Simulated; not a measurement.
# K, PBE: a self-consistent calculation at fixed positions

Program: an electronic-structure code (development build), plane waves with its own PAW datasets. The system is an isolated atom, molecule or cluster in a periodic box.

## Input

Lengths are in Å, energies in eV and positions fractional. Keys for the starting density, mixing and convergence are left out.

```yaml
crystal:
  lattice:
    - [6.629744, 0.0, 0.0]
    - [0.0, 9.04929, 0.0]
    - [0.0, 0.0, 6.346683]
  atoms:
    - { symbol: K, position: [0.641081, 0.221128, 0.648568] }
kpoints:
  mp_grid: { grid: [1, 1, 1], shift: [0.0, 0.0, 0.0] }
magnetization:
  spin_polarized: false
scf:
  occupations: { method: fermi_dirac }
  lower_state_search: "off"
hamiltonian:
  pseudopotentials: { kind: paw }
  xc: pbe
basis:
  ecutwfc: 420
```

## Result

- Free energy: -1537.5601 eV per cell, -1537.5601 eV per atom (its zero depends on the PAW datasets)
- Energy extrapolated to zero smearing: -1537.4908 eV per cell
- Valence electrons: 9
- k-points at the start of the run: 1
- Spin: not polarised

Electrons near each atom are the smooth valence density's integral over a sphere (radii in Å: K 1.40). The spheres may overlap, only waves up to 11 Å⁻¹ are summed, and the values aren't ionic charges.

| Atom | Electrons |
|---|---|
| K 1 | 7.77 |

Long-wave Fourier components of the smooth valence density, as its integral over the cell times exp(-iG·r), in electrons:

| h k l | d, Å | Re | Im |
|---|---|---|---|
| 0 1 0 | 9.049 | 1.46 | -7.98 |
| 1 0 0 | 6.630 | -4.70 | 5.76 |
| 0 0 1 | 6.347 | -4.35 | 5.88 |
| 1 1 0 | 5.348 | 4.53 | 5.32 |
| 1 -1 0 | 5.348 | -6.13 | -3.37 |
| 0 1 1 | 5.196 | 4.72 | 5.05 |
| 0 1 -1 | 5.196 | -6.20 | 3.04 |
| 1 0 1 | 4.585 | -1.62 | -6.36 |
| 1 0 -1 | 4.585 | 6.55 | 0.31 |
| 0 2 0 | 4.525 | -6.19 | -2.35 |
| 1 1 1 | 4.090 | -6.22 | 0.42 |
| 1 1 -1 | 4.090 | 1.41 | -6.07 |
| 1 -1 1 | 4.090 | 5.66 | -2.60 |
| 1 -1 -1 | 4.090 | 0.83 | 6.18 |

This state isn't known to be the ground state.
